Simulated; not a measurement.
# BaF8B2, r2SCAN: a self-consistent calculation at fixed positions

Program: an electronic-structure code (development build), plane waves with its own PAW datasets. The cell is strained, with displaced atoms. It was generated, and needn't be a real material.

## Input

Lengths are in Å, energies in eV and positions fractional. Keys for the starting density, mixing and convergence are left out.

```yaml
crystal:
  lattice:
    - [0.054869, 5.069186, -0.055389]
    - [6.094955, -2.466121, 0.110781]
    - [1.676212, 0.068241, -4.441099]
  atoms:
    - { symbol: Ba, position: [0.004218, 0.999887, 0.002662] }
    - { symbol: F, position: [0.599932, 0.199343, 0.075279] }
    - { symbol: F, position: [0.400579, 0.798097, 0.929896] }
    - { symbol: F, position: [0.767551, 0.541104, 0.148755] }
    - { symbol: F, position: [0.230562, 0.460816, 0.846035] }
    - { symbol: F, position: [0.389782, 0.23282, 0.470977] }
    - { symbol: F, position: [0.15523, 0.768105, 0.533393] }
    - { symbol: F, position: [0.614141, 0.773018, 0.532844] }
    - { symbol: F, position: [0.8466, 0.233118, 0.463052] }
    - { symbol: B, position: [0.652153, 0.304639, 0.292774] }
    - { symbol: B, position: [0.348674, 0.690595, 0.703428] }
kpoints:
  mp_grid: { grid: [4, 3, 4], shift: [0.5, 0.0, 0.5] }
magnetization:
  spin_polarized: false
scf:
  occupations: { method: fermi_dirac, width: 0.1477 }
  lower_state_search: "off"
hamiltonian:
  pseudopotentials: { kind: paw }
  xc: r2scan
basis:
  ecutwfc: 500
```

## Result

- Free energy: -12770.7922 eV per cell, -1160.9811 eV per atom (its zero depends on the PAW datasets)
- Energy extrapolated to zero smearing: -12770.7922 eV per cell
- Valence electrons: 72
- k-points at the start of the run: 24
- Spin: not polarised

Electrons near each atom are the smooth valence density's integral over a sphere (radii in Å: Ba 1.40, F 0.96, B 1.15). The spheres may overlap, only waves up to 11 Å⁻¹ are summed, and the values aren't ionic charges.

| Atom | Electrons |
|---|---|
| Ba 1 | 7.27 |
| F 2 | 6.88 |
| F 3 | 6.86 |
| F 4 | 6.89 |
| F 5 | 6.91 |
| F 6 | 6.88 |
| F 7 | 6.85 |
| F 8 | 6.88 |
| F 9 | 6.86 |
| B 10 | 6.22 |
| B 11 | 6.22 |

Long-wave Fourier components of the smooth valence density, as its integral over the cell times exp(-iG·r), in electrons:

| h k l | d, Å | Re | Im |
|---|---|---|---|
| 0 1 0 | 5.757 | -0.23 | 0.07 |
| 1 0 0 | 4.660 | -7.53 | -0.05 |
| 1 -1 0 | 4.616 | -7.37 | 0.04 |
| 0 0 1 | 4.463 | -1.31 | -0.17 |
| 0 1 1 | 4.307 | -11.5 | -0.07 |
| 1 0 1 | 3.513 | 14.6 | -0.05 |
| 1 -1 -1 | 3.412 | 14.1 | -0.35 |
| 1 1 0 | 3.079 | 6.70 | 0.10 |
| 0 1 -1 | 3.059 | 6.88 | 0.43 |
| 1 -2 0 | 3.041 | 6.72 | -0.06 |
| 1 -1 1 | 3.037 | -14.7 | 0.05 |
| 1 0 -1 | 2.995 | -15.3 | 0.05 |
| 1 1 1 | 2.961 | -0.77 | -0.82 |
| 0 2 1 | 2.912 | 15.0 | -0.41 |

This state isn't known to be the ground state.
